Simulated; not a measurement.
# Cs2MnO3, a composed functional: a self-consistent calculation at fixed positions

Program: an electronic-structure code (development build), plane waves with its own PAW datasets. The cell is a known structure type with other elements put in, at an estimated volume. It was generated, and needn't be a real material.

## Input

Lengths are in Å, energies in eV and positions fractional. Keys for the starting density, mixing and convergence are left out.

```yaml
crystal:
  lattice:
    - [3.35976345, 5.81927862, 0.0]
    - [-3.35976345, 5.81927862, 0.0]
    - [0.0, 0.0, 4.51841131]
  atoms:
    - { symbol: Cs, position: [0.3333, 0.3334, 0.5] }
    - { symbol: Cs, position: [0.6666, 0.6667, 0.5] }
    - { symbol: Mn, position: [0.0, 0.0, 0.0] }
    - { symbol: O, position: [0.5, 0.5, 0.0] }
    - { symbol: O, position: [0.5, 0.0, 0.0] }
    - { symbol: O, position: [0.0, 0.5, 0.0] }
kpoints:
  mp_grid: { grid: [3, 3, 4], shift: [0.0, 0.0, 0.5] }
magnetization:
  spin_polarized: false
scf:
  occupations: { method: fermi_dirac }
  lower_state_search: "off"
hamiltonian:
  pseudopotentials: { kind: paw }
  xc:
    exchange: { pbe: { weight: 1.0, kappa: 0.563, mu: 0.1432 } }
    correlation: { pbe: { weight: 1.0, beta: 0.0854 } }
basis:
  ecutwfc: 420
```

## Result

- Free energy: -16700.1516 eV per cell, -2783.3586 eV per atom (its zero depends on the PAW datasets)
- Energy extrapolated to zero smearing: -16699.6993 eV per cell
- Valence electrons: 51
- k-points at the start of the run: 8
- Spin: not polarised

Electrons near each atom are the smooth valence density's integral over a sphere (radii in Å: Cs 1.40, Mn 1.40, O 0.95). The spheres may overlap, only waves up to 11 Å⁻¹ are summed, and the values aren't ionic charges.

| Atom | Electrons |
|---|---|
| Cs 1 | 6.68 |
| Cs 2 | 6.68 |
| Mn 3 | 13.48 |
| O 4 | 5.26 |
| O 5 | 5.26 |
| O 6 | 5.26 |

Long-wave Fourier components of the smooth valence density, as its integral over the cell times exp(-iG·r), in electrons:

| h k l | d, Å | Re | Im |
|---|---|---|---|
| 0 1 0 | 5.819 | 0.87 | 0.00 |
| 1 0 0 | 5.819 | 0.87 | 0.00 |
| 1 1 0 | 5.819 | 0.88 | 0.00 |
| 0 0 1 | 4.518 | 17.9 | 0.00 |
| 0 1 1 | 3.569 | 10.4 | 0.00 |
| 0 1 -1 | 3.569 | 10.4 | 0.00 |
| 1 0 1 | 3.569 | 10.4 | 0.00 |
| 1 0 -1 | 3.569 | 10.4 | 0.00 |
| 1 1 1 | 3.569 | 10.4 | 0.00 |
| 1 1 -1 | 3.569 | 10.4 | 0.00 |
| 1 -1 0 | 3.360 | 13.6 | 0.00 |
| 2 1 0 | 3.360 | 13.6 | 0.00 |
| 1 2 0 | 3.360 | 13.6 | 0.00 |
| 0 2 0 | 2.910 | 20.3 | 0.00 |

This state isn't known to be the ground state.
